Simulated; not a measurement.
# As2Na4Cu2, a composed functional: a self-consistent calculation at fixed positions

Program: an electronic-structure code (development build), plane waves with its own PAW datasets. The cell is a crystal's, with a point defect. It was generated, and needn't be a real material.

## Input

Lengths are in Å, energies in eV and positions fractional. Keys for the starting density, mixing and convergence are left out.

```yaml
crystal:
  lattice:
    - [4.421729, 3.724373, -0.007049]
    - [4.345964, -3.635292, 0.100113]
    - [-0.05782, 0.07828, -5.448926]
  atoms:
    - { symbol: As, position: [0.691823, 0.949993, 0.768171] }
    - { symbol: Na, position: [0.330584, 0.00142, 0.248099] }
    - { symbol: Na, position: [0.979354, 0.689714, 0.231603] }
    - { symbol: Na, position: [0.038607, 0.325195, 0.741511] }
    - { symbol: Cu, position: [0.494318, 0.501807, 0.990795] }
    - { symbol: Cu, position: [0.517227, 0.49667, 0.492938] }
    - { symbol: Na, position: [0.21894, 0.775676, 0.7686] }
    - { symbol: As, position: [0.787505, 0.222872, 0.240653] }
kpoints:
  mp_grid: { grid: [3, 3, 4], shift: [0.5, 0.5, 0.0] }
magnetization:
  spin_polarized: false
scf:
  occupations: { method: fermi_dirac }
  lower_state_search: "off"
hamiltonian:
  pseudopotentials: { kind: paw }
  xc: { exchange: { b88: 0.88, slater: 0.12 }, correlation: lda }
basis:
  ecutwfc: 420
```

## Result

- Free energy: -29065.1986 eV per cell, -3633.1498 eV per atom (its zero depends on the PAW datasets)
- Energy extrapolated to zero smearing: -29065.1567 eV per cell
- Valence electrons: 104
- k-points at the start of the run: 19
- Spin: not polarised

Electrons near each atom are the smooth valence density's integral over a sphere (radii in Å: As 1.40, Na 1.40, Cu 1.40). The spheres may overlap, only waves up to 11 Å⁻¹ are summed, and the values aren't ionic charges.

| Atom | Electrons |
|---|---|
| As 1 | 13.77 |
| Na 2 | 8.26 |
| Na 3 | 8.27 |
| Na 4 | 8.24 |
| Cu 5 | 18.33 |
| Cu 6 | 18.36 |
| Na 7 | 8.53 |
| As 8 | 14.01 |

Long-wave Fourier components of the smooth valence density, as the integral over the cell of the density times exp(-iG·r), in electrons:

| h k l | d, Å | Re | Im |
|---|---|---|---|
| 1 0 0 | 5.694 | -23.3 | 10.9 |
| 0 1 0 | 5.577 | -17.5 | -0.95 |
| 0 0 1 | 5.446 | 3.80 | 0.14 |
| 1 1 0 | 4.382 | 33.0 | 2.38 |
| 0 1 -1 | 3.969 | 10.7 | 0.14 |
| 1 0 1 | 3.953 | 4.25 | -3.52 |
| 1 0 -1 | 3.919 | -3.84 | 1.22 |
| 0 1 1 | 3.828 | -7.65 | 4.28 |
| 1 -1 0 | 3.678 | 6.94 | 6.04 |
| 1 1 -1 | 3.451 | 4.82 | 11.9 |
| 1 1 1 | 3.379 | -3.75 | -4.69 |
| 1 -1 1 | 3.090 | -24.2 | 8.77 |
| 1 -1 -1 | 3.008 | 21.1 | -3.51 |
| 2 0 0 | 2.847 | 15.0 | -2.07 |

This state isn't known to be the ground state.
